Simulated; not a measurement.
# NH3, r2SCAN: a self-consistent calculation at fixed positions

Program: an electronic-structure code (development build), plane waves with its own PAW datasets. The system is an isolated atom, molecule or cluster in a periodic box.

## Input

Lengths are in Å, energies in eV and positions fractional. Keys for the starting density, mixing and convergence are left out.

```yaml
crystal:
  lattice:
    - [9.883126, 0.0, 0.0]
    - [0.0, 9.833289, 0.0]
    - [0.0, 0.0, 9.921706]
  atoms:
    - { symbol: "N", position: [0.513378335, 0.497897819, 0.506237757] }
    - { symbol: H, position: [0.560938817, 0.553364958, 0.441501112] }
    - { symbol: H, position: [0.448009025, 0.558713575, 0.562646102] }
    - { symbol: H, position: [0.439061183, 0.441286425, 0.437353898] }
kpoints:
  mp_grid: { grid: [1, 1, 1], shift: [0.0, 0.0, 0.0] }
magnetization:
  spin_polarized: false
scf:
  occupations: { method: fermi_dirac }
  lower_state_search: "off"
hamiltonian:
  pseudopotentials: { kind: paw }
  xc: r2scan
basis:
  ecutwfc: 500
```

## Result

- Free energy: -433.2701 eV per cell, -108.3175 eV per atom (its zero depends on the PAW datasets)
- Energy extrapolated to zero smearing: -433.2701 eV per cell
- Valence electrons: 8
- k-points at the start of the run: 1
- Spin: not polarised

Electrons near each atom are the smooth valence density's integral over a sphere (radii in Å: N 1.02, H 0.66). The spheres may overlap, only waves up to 11 Å⁻¹ are summed, and the values aren't ionic charges.

| Atom | Electrons |
|---|---|
| N 1 | 5.35 |
| H 2 | 1.07 |
| H 3 | 0.92 |
| H 4 | 0.77 |

Long-wave Fourier components of the smooth valence density, as its integral over the cell times exp(-iG·r), in electrons:

| h k l | d, Å | Re | Im |
|---|---|---|---|
| 0 0 1 | 9.922 | -7.50 | -0.05 |
| 1 0 0 | 9.883 | -7.49 | 0.21 |
| 0 1 0 | 9.833 | -7.51 | 0.14 |
| 1 0 1 | 7.002 | 7.05 | -0.19 |
| 1 0 -1 | 7.002 | 7.01 | -0.25 |
| 0 1 1 | 6.984 | 6.97 | -0.09 |
| 0 1 -1 | 6.984 | 7.12 | -0.16 |
| 1 1 0 | 6.971 | 6.98 | -0.35 |
| 1 -1 0 | 6.971 | 7.10 | -0.09 |
| 1 1 1 | 5.704 | -6.52 | 0.41 |
| 1 1 -1 | 5.704 | -6.61 | 0.27 |
| 1 -1 1 | 5.704 | -6.76 | 0.00 |
| 1 -1 -1 | 5.704 | -6.58 | 0.22 |
| 0 0 2 | 4.961 | 6.19 | 0.07 |

This state isn't known to be the ground state.
